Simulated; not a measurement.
# Nb6Pb2H2BaGa2, a composed functional: a self-consistent calculation at fixed positions

Program: an electronic-structure code (development build), plane waves with its own PAW datasets. The cell is a stack of two films. It was generated, and needn't be a real material.

## Input

Lengths are in Å, energies in eV and positions fractional. Keys for the starting density, mixing and convergence are left out.

```yaml
crystal:
  lattice:
    - [5.003812, 0.003376, -0.044885]
    - [-0.003503, -5.010554, -0.003298]
    - [-0.092437, 0.006546, 10.137978]
  atoms:
    - { symbol: Nb, position: [0.887168, 0.033317, 0.225111] }
    - { symbol: Nb, position: [0.143668, 0.585002, 0.071268] }
    - { symbol: Nb, position: [0.392528, 0.110445, 0.232821] }
    - { symbol: Nb, position: [0.109638, 0.605259, 0.361945] }
    - { symbol: Nb, position: [0.67035, 0.314027, 0.505627] }
    - { symbol: Nb, position: [0.645732, 0.832235, 0.516983] }
    - { symbol: Pb, position: [0.632498, 0.606407, 0.200197] }
    - { symbol: Pb, position: [0.138057, 0.080032, 0.513217] }
    - { symbol: H, position: [0.518927, 0.791935, 0.812708] }
    - { symbol: H, position: [0.033606, 0.515432, 0.924957] }
    - { symbol: Ba, position: [0.004135, 0.636965, 0.708377] }
    - { symbol: Ga, position: [0.504719, 0.103307, 0.788442] }
    - { symbol: Ga, position: [0.983485, 0.167071, 0.914533] }
kpoints:
  mp_grid: { grid: [4, 4, 2], shift: [0.5, 0.5, 0.0] }
magnetization:
  spin_polarized: false
scf:
  occupations: { method: gaussian, width: 0.0102 }
  lower_state_search: "off"
hamiltonian:
  pseudopotentials: { kind: paw }
  xc: { exchange: r2scan, correlation: pbe }
basis:
  ecutwfc: 500
```

## Result

- Free energy: -64784.3390 eV per cell, -4983.4107 eV per atom (its zero depends on the PAW datasets)
- Energy extrapolated to zero smearing: -64784.3386 eV per cell
- Valence electrons: 144
- k-points at the start of the run: 16
- Spin: not polarised

Electrons near each atom are the smooth valence density's integral over a sphere (radii in Å: Nb 1.40, Pb 1.40, H 0.66, Ba 1.40, Ga 1.40). The spheres may overlap, only waves up to 11 Å⁻¹ are summed, and the values aren't ionic charges.

| Atom | Electrons |
|---|---|
| Nb 1 | 11.70 |
| Nb 2 | 11.41 |
| Nb 3 | 11.52 |
| Nb 4 | 11.33 |
| Nb 5 | 11.66 |
| Nb 6 | 11.71 |
| Pb 7 | 12.53 |
| Pb 8 | 12.51 |
| H 9 | 0.68 |
| H 10 | 0.85 |
| Ba 11 | 7.57 |
| Ga 12 | 12.04 |
| Ga 13 | 11.98 |

Long-wave Fourier components of the smooth valence density, as its integral over the cell times exp(-iG·r), in electrons:

| h k l | d, Å | Re | Im |
|---|---|---|---|
| 0 0 1 | 10.137 | -14.4 | -19.9 |
| 0 0 2 | 5.068 | -3.32 | -1.07 |
| 0 1 0 | 5.011 | 12.7 | -6.92 |
| 1 0 0 | 5.003 | 9.01 | 3.92 |
| 1 0 -1 | 4.519 | 9.66 | -5.89 |
| 0 1 -1 | 4.494 | -16.3 | -12.3 |
| 0 1 1 | 4.489 | 4.93 | 5.46 |
| 1 0 1 | 4.455 | 6.41 | -8.50 |
| 1 0 -2 | 3.593 | 10.7 | -8.74 |
| 0 1 -2 | 3.566 | -17.2 | -9.65 |
| 0 1 2 | 3.561 | 6.03 | 3.53 |
| 1 -1 0 | 3.543 | -4.99 | -1.02 |
| 1 1 0 | 3.538 | -7.21 | 3.27 |
| 1 0 2 | 3.529 | 18.7 | 5.91 |

This state isn't known to be the ground state.
